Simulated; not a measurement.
# Au2Na4, PBE: a self-consistent calculation at fixed positions

Program: an electronic-structure code (development build), plane waves with its own PAW datasets. The cell matches entry 1510247 of the Crystallography Open Database, at 1.046 times its volume per atom.

## Input

Lengths are in Å, energies in eV and positions fractional. Keys for the starting density, mixing and convergence are left out.

```yaml
crystal:
  lattice:
    - [0.0, 0.0, 5.604961]
    - [3.764215, -3.764215, 2.80248]
    - [3.764215, 3.764215, -2.80248]
  atoms:
    - { symbol: Au, position: [0.25, 0.0, 0.0] }
    - { symbol: Au, position: [0.75, 0.0, 0.0] }
    - { symbol: Na, position: [0.658, 0.5, 0.816] }
    - { symbol: Na, position: [0.158, 0.184, 0.5] }
    - { symbol: Na, position: [0.342, 0.5, 0.184] }
    - { symbol: Na, position: [0.842, 0.816, 0.5] }
kpoints:
  mp_grid: { grid: [4, 4, 4], shift: [0.0, 0.5, 0.5] }
magnetization:
  spin_polarized: false
scf:
  occupations: { method: fermi_dirac }
  lower_state_search: "off"
hamiltonian:
  pseudopotentials: { kind: paw }
  xc: pbe
basis:
  ecutwfc: 420
```

## Result

- Free energy: -32246.0685 eV per cell, -5374.3448 eV per atom (its zero depends on the PAW datasets)
- Energy extrapolated to zero smearing: -32246.0414 eV per cell
- Valence electrons: 74
- k-points at the start of the run: 11
- Spin: not polarised

Electrons near each atom are the smooth valence density's integral over a sphere (radii in Å: Au 1.40, Na 1.40). The spheres may overlap, only waves up to 11 Å⁻¹ are summed, and the values aren't ionic charges.

| Atom | Electrons |
|---|---|
| Au 1 | 17.77 |
| Au 2 | 17.77 |
| Na 3 | 8.27 |
| Na 4 | 8.27 |
| Na 5 | 8.27 |
| Na 6 | 8.27 |

Long-wave Fourier components of the smooth valence density, as its integral over the cell times exp(-iG·r), in electrons:

| h k l | d, Å | Re | Im |
|---|---|---|---|
| 0 0 1 | 5.323 | 23.1 | 0.00 |
| 0 1 0 | 5.323 | 23.1 | 0.00 |
| 0 1 -1 | 3.764 | 16.1 | 0.00 |
| 0 1 1 | 3.764 | 16.1 | 0.00 |
| 1 1 -2 | 2.886 | -20.1 | 0.00 |
| 1 2 -1 | 2.886 | 20.1 | 0.00 |
| 1 0 1 | 2.886 | -20.1 | 0.00 |
| 1 0 -2 | 2.886 | 20.1 | 0.00 |
| 1 1 1 | 2.886 | 20.1 | 0.00 |
| 1 2 0 | 2.886 | -20.1 | 0.00 |
| 1 -1 0 | 2.886 | 20.1 | 0.00 |
| 1 -1 -1 | 2.886 | -20.1 | 0.00 |
| 2 1 -1 | 2.803 | 3.90 | 0.00 |
| 0 0 2 | 2.662 | 24.7 | 0.00 |

This state isn't known to be the ground state.
